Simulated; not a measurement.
# Zr2O4, PBE: a self-consistent calculation at fixed positions

Program: an electronic-structure code (development build), plane waves with its own PAW datasets. The cell matches entry 1525706 of the Crystallography Open Database, at 1.030 times its volume per atom.

## Input

Lengths are in Å, energies in eV and positions fractional. Keys for the starting density, mixing and convergence are left out.

```yaml
crystal:
  lattice:
    - [3.630803, 0.0, 0.0]
    - [0.0, 3.630803, 0.0]
    - [0.0, 0.0, 5.234304]
  atoms:
    - { symbol: Zr, position: [0.25, 0.75, 0.25] }
    - { symbol: Zr, position: [0.75, 0.25, 0.75] }
    - { symbol: O, position: [0.25, 0.25, 0.057] }
    - { symbol: O, position: [0.25, 0.25, 0.557] }
    - { symbol: O, position: [0.75, 0.75, 0.943] }
    - { symbol: O, position: [0.75, 0.75, 0.443] }
kpoints:
  mp_grid: { grid: [5, 5, 4], shift: [0.5, 0.5, 0.0] }
magnetization:
  spin_polarized: false
scf:
  occupations: { method: fermi_dirac }
  lower_state_search: "off"
hamiltonian:
  pseudopotentials: { kind: paw }
  xc: pbe
basis:
  ecutwfc: 420
```

## Result

- Free energy: -10647.8405 eV per cell, -1774.6401 eV per atom (its zero depends on the PAW datasets)
- Energy extrapolated to zero smearing: -10647.8405 eV per cell
- Valence electrons: 48
- k-points at the start of the run: 18
- Spin: not polarised

Electrons near each atom are the smooth valence density's integral over a sphere (radii in Å: Zr 1.40, O 0.95). The spheres may overlap, only waves up to 11 Å⁻¹ are summed, and the values aren't ionic charges.

| Atom | Electrons |
|---|---|
| Zr 1 | 10.25 |
| Zr 2 | 10.25 |
| O 3 | 5.78 |
| O 4 | 5.78 |
| O 5 | 5.78 |
| O 6 | 5.78 |

Long-wave Fourier components of the smooth valence density, as its integral over the cell times exp(-iG·r), in electrons:

| h k l | d, Å | Re | Im |
|---|---|---|---|
| 0 1 1 | 2.983 | 11.6 | 0.00 |
| 0 1 -1 | 2.983 | -11.6 | 0.00 |
| 1 0 1 | 2.983 | -11.6 | 0.00 |
| 1 0 -1 | 2.983 | 11.6 | 0.00 |
| 0 0 2 | 2.617 | 2.43 | 0.00 |
| 1 1 0 | 2.567 | -6.62 | 0.00 |
| 1 -1 0 | 2.567 | 6.62 | 0.00 |
| 0 1 2 | 2.123 | -8.77 | 0.00 |
| 0 1 -2 | 2.123 | 8.77 | 0.00 |
| 1 0 2 | 2.123 | -8.77 | 0.00 |
| 1 0 -2 | 2.123 | 8.77 | 0.00 |
| 1 1 2 | 1.833 | -13.3 | 0.00 |
| 1 1 -2 | 1.833 | -13.3 | 0.00 |
| 1 -1 2 | 1.833 | 13.3 | 0.00 |

This state isn't known to be the ground state.
